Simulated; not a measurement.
# AsF2N2H4, r2SCAN: a self-consistent calculation at fixed positions

Program: an electronic-structure code (development build), plane waves with its own PAW datasets. The cell is a known structure type with other elements put in, then strained and with its atoms displaced. It was generated, and needn't be a real material.

## Input

Lengths are in Å, energies in eV and positions fractional. Keys for the starting density, mixing and convergence are left out.

```yaml
crystal:
  lattice:
    - [0.001498, 3.145724, 0.001191]
    - [5.209731, -1.570396, 0.009821]
    - [1.320964, -0.00115, -4.722963]
  atoms:
    - { symbol: As, position: [0.995597, 0.003328, 0.997401] }
    - { symbol: F, position: [0.850447, 0.754258, 0.771239] }
    - { symbol: F, position: [0.142516, 0.257832, 0.246325] }
    - { symbol: "N", position: [0.589655, 0.213122, 0.767175] }
    - { symbol: "N", position: [0.403139, 0.791929, 0.210022] }
    - { symbol: H, position: [0.615306, 0.206854, 0.544939] }
    - { symbol: H, position: [0.378467, 0.770437, 0.418841] }
    - { symbol: H, position: [0.702596, 0.391335, 0.791618] }
    - { symbol: H, position: [0.297589, 0.605792, 0.229534] }
kpoints:
  mp_grid: { grid: [6, 4, 4], shift: [0.0, 0.5, 0.5] }
magnetization:
  spin_polarized: false
scf:
  occupations: { method: fermi_dirac, width: 0.13 }
  lower_state_search: "off"
hamiltonian:
  pseudopotentials: { kind: paw }
  xc: r2scan
basis:
  ecutwfc: 500
```

## Result

- Free energy: -7317.4968 eV per cell, -813.0552 eV per atom (its zero depends on the PAW datasets)
- Energy extrapolated to zero smearing: -7317.4439 eV per cell
- Valence electrons: 43
- k-points at the start of the run: 48
- Spin: not polarised

Electrons near each atom are the smooth valence density's integral over a sphere (radii in Å: As 1.40, F 0.96, N 1.02, H 0.66). The spheres may overlap, only waves up to 11 Å⁻¹ are summed, and the values aren't ionic charges.

| Atom | Electrons |
|---|---|
| As 1 | 14.56 |
| F 2 | 6.73 |
| F 3 | 6.71 |
| N 4 | 5.31 |
| N 5 | 5.45 |
| H 6 | 0.79 |
| H 7 | 0.98 |
| H 8 | 1.04 |
| H 9 | 1.10 |

Long-wave Fourier components of the smooth valence density, as its integral over the cell times exp(-iG·r), in electrons:

| h k l | d, Å | Re | Im |
|---|---|---|---|
| 0 1 0 | 5.021 | 13.6 | -0.29 |
| 0 0 1 | 4.726 | 13.7 | 0.05 |
| 0 1 1 | 4.019 | 8.28 | 1.56 |
| 0 1 -1 | 3.057 | 13.1 | 0.33 |
| 1 0 0 | 3.003 | 9.64 | 0.23 |
| 1 -1 0 | 3.001 | 12.1 | 0.90 |
| 1 -1 -1 | 2.631 | -1.95 | -0.32 |
| 1 0 1 | 2.631 | -3.41 | 0.36 |
| 0 2 1 | 2.513 | 10.2 | 0.15 |
| 0 2 0 | 2.510 | -6.94 | 0.43 |
| 1 0 -1 | 2.448 | 20.5 | 0.56 |
| 1 -1 1 | 2.446 | 19.6 | 0.93 |
| 0 1 2 | 2.399 | 8.11 | 0.11 |
| 0 0 2 | 2.363 | -6.19 | 0.79 |

This state isn't known to be the ground state.
